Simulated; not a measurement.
# SeO4Cr, a composed functional: a self-consistent calculation at fixed positions

Program: an electronic-structure code (development build), plane waves with its own PAW datasets. The cell is a known structure type with other elements put in, at an estimated volume. It was generated, and needn't be a real material.

## Input

Lengths are in Å, energies in eV and positions fractional. Keys for the starting density, mixing and convergence are left out.

```yaml
crystal:
  lattice:
    - [0.0, 3.65238765, 3.65238765]
    - [3.65238765, 0.0, 3.65238765]
    - [3.65238765, 3.65238765, 0.0]
  atoms:
    - { symbol: Se, position: [0.0, 0.0, 0.0] }
    - { symbol: O, position: [0.88, 0.88, 0.88] }
    - { symbol: O, position: [0.88, 0.88, 0.36] }
    - { symbol: O, position: [0.36, 0.88, 0.88] }
    - { symbol: O, position: [0.88, 0.36, 0.88] }
    - { symbol: Cr, position: [0.75, 0.75, 0.75], spin: 3.0 }
kpoints:
  mp_grid: { grid: [3, 3, 3], shift: [0, 0, 0] }
magnetization:
  spin_polarized: true
scf:
  occupations: { method: fermi_dirac }
hamiltonian:
  pseudopotentials: { kind: paw }
  xc:
    exchange: pbe
    correlation: pbe
    exx: { coeff: 0.104, omega: 0.141 }
basis:
  ecutwfc: 420
```

## Result

The hybrid ran on the mesh above. Its free energy and density were then corrected to a 4×4×4 mesh, by adding the change that a PBE run showed between the two meshes.

- Free energy: -11103.6910 eV per cell, -1850.6152 eV per atom (its zero depends on the PAW datasets)
- Valence electrons: 54
- k-points at the start of the run: 4
- Spin: collinear
- Total spin moment of the cell: about 4.0 μB

Electrons near each atom are the smooth valence density's integral over a sphere (radii in Å: Se 1.40, O 0.95, Cr 1.40). The spheres may overlap, only waves up to 11 Å⁻¹ are summed, and the values aren't ionic charges. The spin moments are the program's own, from other spheres that don't overlap.

| Atom | Electrons | Spin moment, μB |
|---|---|---|
| Se 1 | 20.73 | 0.07 |
| O 2 | 6.25 | 0.05 |
| O 3 | 6.25 | 0.05 |
| O 4 | 6.25 | 0.05 |
| O 5 | 6.25 | 0.05 |
| Cr 6 | 17.02 | 2.27 |

Long-wave Fourier components of the smooth valence density, as its integral over the cell times exp(-iG·r), in electrons:

| h k l | d, Å | Re | Im |
|---|---|---|---|
| 0 1 0 | 4.217 | 20.6 | 17.9 |
| 1 0 0 | 4.217 | 20.6 | 17.9 |
| 1 1 1 | 4.217 | 20.6 | -17.9 |
| 0 0 1 | 4.217 | 20.6 | 17.9 |
| 1 1 0 | 3.652 | 2.52 | 0.00 |
| 0 1 1 | 3.652 | 2.52 | 0.00 |
| 1 0 1 | 3.652 | 2.52 | 0.00 |
| 1 -1 0 | 2.583 | 18.1 | 0.00 |
| 0 1 -1 | 2.583 | 18.1 | 0.00 |
| 1 0 -1 | 2.583 | 18.1 | 0.00 |
| 1 2 1 | 2.583 | 18.1 | 0.00 |
| 2 1 1 | 2.583 | 18.1 | 0.00 |
| 1 1 2 | 2.583 | 18.1 | 0.00 |
| 0 2 1 | 2.203 | 3.75 | -2.36 |

This state isn't known to be the ground state.
